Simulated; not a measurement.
# Sn4Pt4Pr2, PBE: a self-consistent calculation at fixed positions

Program: an electronic-structure code (development build), plane waves with its own PAW datasets. The cell is a known structure type with other elements put in, at an estimated volume. It was generated, and needn't be a real material.

## Input

Lengths are in Å, energies in eV and positions fractional. Keys for the starting density, mixing and convergence are left out.

```yaml
crystal:
  lattice:
    - [4.55154691, 0.0, 0.0]
    - [0.0, 4.55154691, 0.0]
    - [0.0, 0.0, 10.31822998]
  atoms:
    - { symbol: Sn, position: [0.0, 0.0, 0.5] }
    - { symbol: Sn, position: [0.5, 0.5, 0.5] }
    - { symbol: Pt, position: [0.0, 0.0, 0.0] }
    - { symbol: Pt, position: [0.5, 0.5, 0.0] }
    - { symbol: Pt, position: [0.0, 0.5, 0.6337] }
    - { symbol: Pt, position: [0.5, 0.0, 0.3663] }
    - { symbol: Sn, position: [0.0, 0.5, 0.8739] }
    - { symbol: Sn, position: [0.5, 0.0, 0.1261] }
    - { symbol: Pr, position: [0.0, 0.5, 0.2451] }
    - { symbol: Pr, position: [0.5, 0.0, 0.7549] }
kpoints:
  mp_grid: { grid: [4, 4, 2], shift: [0.5, 0.5, 0.5] }
magnetization:
  spin_polarized: true
scf:
  occupations: { method: fermi_dirac }
hamiltonian:
  pseudopotentials: { kind: paw }
  xc: pbe
basis:
  ecutwfc: 420
```

## Result

- Free energy: -88065.9309 eV per cell, -8806.5931 eV per atom (its zero depends on the PAW datasets)
- Energy extrapolated to zero smearing: -88065.7144 eV per cell
- Valence electrons: 154
- k-points at the start of the run: 16 (the crystal's symmetry wasn't imposed)
- Spin: collinear
- Total spin moment of the cell: about 4.6 μB

Electrons near each atom are the smooth valence density's integral over a sphere (radii in Å: Sn 1.40, Pt 1.40, Pr 1.40). The spheres may overlap, only waves up to 11 Å⁻¹ are summed, and the values aren't ionic charges. The spin moments are the program's own, from other spheres that don't overlap.

| Atom | Electrons | Spin moment, μB |
|---|---|---|
| Sn 1 | 12.48 | 0.00 |
| Sn 2 | 12.48 | 0.00 |
| Pt 3 | 17.13 | -0.01 |
| Pt 4 | 17.13 | -0.01 |
| Pt 5 | 17.24 | -0.01 |
| Pt 6 | 17.24 | -0.01 |
| Sn 7 | 12.66 | 0.00 |
| Sn 8 | 12.66 | 0.00 |
| Pr 9 | 10.38 | 2.22 |
| Pr 10 | 10.38 | 2.22 |

Long-wave Fourier components of the smooth valence density, as its integral over the cell times exp(-iG·r), in electrons:

| h k l | d, Å | Re | Im |
|---|---|---|---|
| 0 0 1 | 10.318 | 4.32 | 0.00 |
| 0 0 2 | 5.159 | 30.3 | 0.00 |
| 0 1 1 | 4.164 | 0.00 | -19.0 |
| 0 1 -1 | 4.164 | 0.00 | 19.0 |
| 1 0 1 | 4.164 | 0.00 | 19.0 |
| 1 0 -1 | 4.164 | 0.00 | -19.0 |
| 0 0 3 | 3.439 | 11.8 | 0.00 |
| 0 1 2 | 3.413 | 0.00 | 6.89 |
| 0 1 -2 | 3.413 | 0.00 | -6.89 |
| 1 0 2 | 3.413 | 0.00 | -6.88 |
| 1 0 -2 | 3.413 | 0.00 | 6.88 |
| 1 1 0 | 3.218 | -12.2 | 0.00 |
| 1 -1 0 | 3.218 | -12.2 | 0.00 |
| 1 1 1 | 3.072 | 8.39 | 0.00 |

This state isn't known to be the ground state. An open f shell has many self-consistent states, and a run often ends in a higher one.
